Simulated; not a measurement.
# Gd4Ge8Ir4, LDA: a self-consistent calculation at fixed positions

Program: an electronic-structure code (development build), plane waves with its own PAW datasets. The cell is a known structure type with other elements put in, at an estimated volume. It was generated, and needn't be a real material.

## Input

Lengths are in Å, energies in eV and positions fractional. Keys for the starting density, mixing and convergence are left out.

```yaml
crystal:
  lattice:
    - [0.0, 0.0, 9.06048904]
    - [4.3595641, 0.0, 0.0]
    - [2.17978155, 8.20965453, -4.53024503]
  atoms:
    - { symbol: Gd, position: [0.2543, 0.0, 0.0] }
    - { symbol: Gd, position: [0.7457, 0.0, 0.0] }
    - { symbol: Ge, position: [0.0866, 0.4134, 0.1732] }
    - { symbol: Ge, position: [0.9134, 0.5866, 0.8268] }
    - { symbol: Ge, position: [0.5768, 0.4232, 0.1536] }
    - { symbol: Ge, position: [0.4232, 0.5768, 0.8464] }
    - { symbol: Gd, position: [0.7176, 0.7824, 0.4352] }
    - { symbol: Gd, position: [0.2824, 0.2176, 0.5648] }
    - { symbol: Ge, position: [0.6371, 0.2059, 0.5882] }
    - { symbol: Ge, position: [0.0489, 0.7941, 0.4118] }
    - { symbol: Ge, position: [0.3629, 0.7941, 0.4118] }
    - { symbol: Ge, position: [0.9511, 0.2059, 0.5882] }
    - { symbol: Ir, position: [0.3761, 0.3554, 0.2892] }
    - { symbol: Ir, position: [0.0869, 0.6446, 0.7108] }
    - { symbol: Ir, position: [0.6239, 0.6446, 0.7108] }
    - { symbol: Ir, position: [0.9131, 0.3554, 0.2892] }
kpoints:
  mp_grid: { grid: [3, 4, 3], shift: [0.0, 0.5, 0.5] }
magnetization:
  spin_polarized: false
scf:
  occupations: { method: cold, width: 0.025 }
  lower_state_search: "off"
hamiltonian:
  pseudopotentials: { kind: paw }
  xc: lda
basis:
  ecutwfc: 420
```

## Result

- Free energy: -116869.0247 eV per cell, -7304.3140 eV per atom (its zero depends on the PAW datasets)
- Energy extrapolated to zero smearing: -116869.0209 eV per cell
- Valence electrons: 252
- k-points at the start of the run: 12
- Spin: not polarised

Electrons near each atom are the smooth valence density's integral over a sphere (radii in Å: Gd 1.40, Ge 1.40, Ir 1.40). The spheres may overlap, only waves up to 11 Å⁻¹ are summed, and the values aren't ionic charges.

| Atom | Electrons |
|---|---|
| Gd 1 | 15.73 |
| Gd 2 | 15.73 |
| Ge 3 | 13.27 |
| Ge 4 | 13.27 |
| Ge 5 | 12.95 |
| Ge 6 | 12.95 |
| Gd 7 | 16.00 |
| Gd 8 | 16.00 |
| Ge 9 | 13.19 |
| Ge 10 | 13.19 |
| Ge 11 | 13.19 |
| Ge 12 | 13.19 |
| Ir 13 | 16.17 |
| Ir 14 | 16.17 |
| Ir 15 | 16.17 |
| Ir 16 | 16.17 |

Long-wave Fourier components of the smooth valence density, as its integral over the cell times exp(-iG·r), in electrons:

| h k l | d, Å | Re | Im |
|---|---|---|---|
| 0 0 1 | 8.210 | -30.3 | 0.00 |
| 1 0 0 | 7.933 | 4.04 | 0.00 |
| 1 0 -1 | 7.933 | 4.04 | 0.00 |
| 1 0 1 | 4.685 | -14.0 | 0.00 |
| 1 0 -2 | 4.685 | -14.0 | 0.00 |
| 2 0 -1 | 4.530 | -23.5 | 0.00 |
| 0 1 0 | 4.214 | -27.0 | 0.00 |
| 0 1 1 | 4.214 | -27.0 | 0.00 |
| 0 0 2 | 4.105 | -1.15 | 0.00 |
| 2 0 0 | 3.966 | 0.08 | 0.00 |
| 2 0 -2 | 3.966 | 0.08 | 0.00 |
| 1 -1 -1 | 3.929 | -7.68 | 0.00 |
| 1 1 0 | 3.929 | -7.68 | 0.00 |
| 1 -1 0 | 3.544 | 5.07 | 0.00 |

This state isn't known to be the ground state.
